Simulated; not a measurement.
# Pb2Cr2O8, r2SCAN: a self-consistent calculation at fixed positions

Program: an electronic-structure code (development build), plane waves with its own PAW datasets. The cell is a known structure type with other elements put in, at an estimated volume. It was generated, and needn't be a real material.

## Input

Lengths are in Å, energies in eV and positions fractional. Keys for the starting density, mixing and convergence are left out.

```yaml
crystal:
  lattice:
    - [0.0, 5.29975126, 0.0]
    - [5.29975126, 0.0, 0.0]
    - [2.64987563, 2.64987563, -5.90394625]
  atoms:
    - { symbol: Pb, position: [0.625, 0.875, 0.25] }
    - { symbol: Pb, position: [0.375, 0.125, 0.75] }
    - { symbol: Cr, position: [0.875, 0.625, 0.75] }
    - { symbol: Cr, position: [0.125, 0.375, 0.25] }
    - { symbol: O, position: [0.6581, 0.3095, 0.9118] }
    - { symbol: O, position: [0.8095, 0.4301, 0.4118] }
    - { symbol: O, position: [0.9301, 0.7787, 0.9118] }
    - { symbol: O, position: [0.2787, 0.1581, 0.4118] }
    - { symbol: O, position: [0.3419, 0.6905, 0.0882] }
    - { symbol: O, position: [0.1905, 0.5699, 0.5882] }
    - { symbol: O, position: [0.0699, 0.2213, 0.0882] }
    - { symbol: O, position: [0.7213, 0.8419, 0.5882] }
kpoints:
  mp_grid: { grid: [4, 4, 3], shift: [0.5, 0.5, 0.0] }
magnetization:
  spin_polarized: false
scf:
  occupations: { method: fermi_dirac, width: 0.0629 }
  lower_state_search: "off"
hamiltonian:
  pseudopotentials: { kind: paw }
  xc: r2scan
basis:
  ecutwfc: 500
```

## Result

- Free energy: -35155.0329 eV per cell, -2929.5861 eV per atom (its zero depends on the PAW datasets)
- Energy extrapolated to zero smearing: -35155.0329 eV per cell
- Valence electrons: 104
- k-points at the start of the run: 24
- Spin: not polarised

Electrons near each atom are the smooth valence density's integral over a sphere (radii in Å: Pb 1.40, Cr 1.40, O 0.95). The spheres may overlap, only waves up to 11 Å⁻¹ are summed, and the values aren't ionic charges.

| Atom | Electrons |
|---|---|
| Pb 1 | 11.76 |
| Pb 2 | 11.76 |
| Cr 3 | 15.60 |
| Cr 4 | 15.60 |
| O 5 | 5.64 |
| O 6 | 5.64 |
| O 7 | 5.64 |
| O 8 | 5.64 |
| O 9 | 5.64 |
| O 10 | 5.64 |
| O 11 | 5.64 |
| O 12 | 5.64 |

Long-wave Fourier components of the smooth valence density, as its integral over the cell times exp(-iG·r), in electrons:

| h k l | d, Å | Re | Im |
|---|---|---|---|
| 0 1 0 | 4.835 | -7.32 | 0.00 |
| 0 1 1 | 4.835 | -7.32 | 0.00 |
| 1 0 0 | 4.835 | 7.32 | 0.00 |
| 1 0 1 | 4.835 | -7.32 | 0.00 |
| 1 1 0 | 3.164 | -35.7 | 0.00 |
| 1 1 2 | 3.164 | 35.7 | 0.00 |
| 1 -1 1 | 3.164 | 35.7 | 0.00 |
| 1 -1 -1 | 3.164 | -35.7 | 0.00 |
| 0 1 2 | 3.160 | 9.94 | 0.00 |
| 0 1 -1 | 3.160 | 9.94 | 0.00 |
| 1 0 2 | 3.160 | -9.94 | 0.00 |
| 1 0 -1 | 3.160 | 9.94 | 0.00 |
| 0 0 2 | 2.952 | -17.1 | 0.00 |
| 0 2 1 | 2.650 | 11.7 | 0.00 |

This state isn't known to be the ground state.
